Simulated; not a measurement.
# Ag2YIn, a composed functional: a self-consistent calculation at fixed positions

Program: an electronic-structure code (development build), plane waves with its own PAW datasets. The cell is strained, with displaced atoms. It was generated, and needn't be a real material.

## Input

Lengths are in Å, energies in eV and positions fractional. Keys for the starting density, mixing and convergence are left out.

```yaml
crystal:
  lattice:
    - [-0.035076, 3.471283, 3.405274]
    - [3.356673, 0.017177, 3.353021]
    - [3.316765, 3.379123, 0.057085]
  atoms:
    - { symbol: Ag, position: [0.26388, 0.242834, 0.261814] }
    - { symbol: Ag, position: [0.75789, 0.704615, 0.754775] }
    - { symbol: "Y", position: [0.441892, 0.51363, 0.512816] }
    - { symbol: In, position: [0.993653, 0.942315, 0.97975] }
kpoints:
  mp_grid: { grid: [5, 5, 5], shift: [0.5, 0.0, 0.0] }
magnetization:
  spin_polarized: false
scf:
  occupations: { method: cold, width: 0.0863 }
  lower_state_search: "off"
hamiltonian:
  pseudopotentials: { kind: paw }
  xc: { exchange: r2scan, correlation: pbe }
basis:
  ecutwfc: 500
```

## Result

- Free energy: -24678.6797 eV per cell, -6169.6699 eV per atom (its zero depends on the PAW datasets)
- Energy extrapolated to zero smearing: -24678.6806 eV per cell
- Valence electrons: 62
- k-points at the start of the run: 63
- Spin: not polarised

Electrons near each atom are the smooth valence density's integral over a sphere (radii in Å: Ag 1.40, Y 1.40, In 1.40). The spheres may overlap, only waves up to 11 Å⁻¹ are summed, and the values aren't ionic charges.

| Atom | Electrons |
|---|---|
| Ag 1 | 18.30 |
| Ag 2 | 18.28 |
| Y 3 | 9.03 |
| In 4 | 11.64 |

Long-wave Fourier components of the smooth valence density, as the integral over the cell of the density times exp(-iG·r), in electrons:

| h k l | d, Å | Re | Im |
|---|---|---|---|
| 1 0 0 | 3.963 | 2.34 | -2.06 |
| 1 1 1 | 3.910 | 6.05 | 3.53 |
| 0 1 0 | 3.883 | -1.61 | 3.28 |
| 0 0 1 | 3.823 | 1.75 | 1.73 |
| 1 0 1 | 3.415 | -13.2 | 6.44 |
| 0 1 1 | 3.354 | -13.7 | -0.13 |
| 1 1 0 | 3.349 | -13.6 | 2.29 |
| 2 1 1 | 2.431 | 29.1 | 4.85 |
| 1 -1 0 | 2.420 | 29.5 | -5.05 |
| 1 2 1 | 2.372 | 26.7 | 9.13 |
| 1 0 -1 | 2.368 | 29.7 | 0.77 |
| 1 1 2 | 2.367 | 28.5 | 3.89 |
| 0 1 -1 | 2.353 | 29.2 | 5.71 |
| 2 0 1 | 2.083 | 3.46 | -1.05 |

This state isn't known to be the ground state.
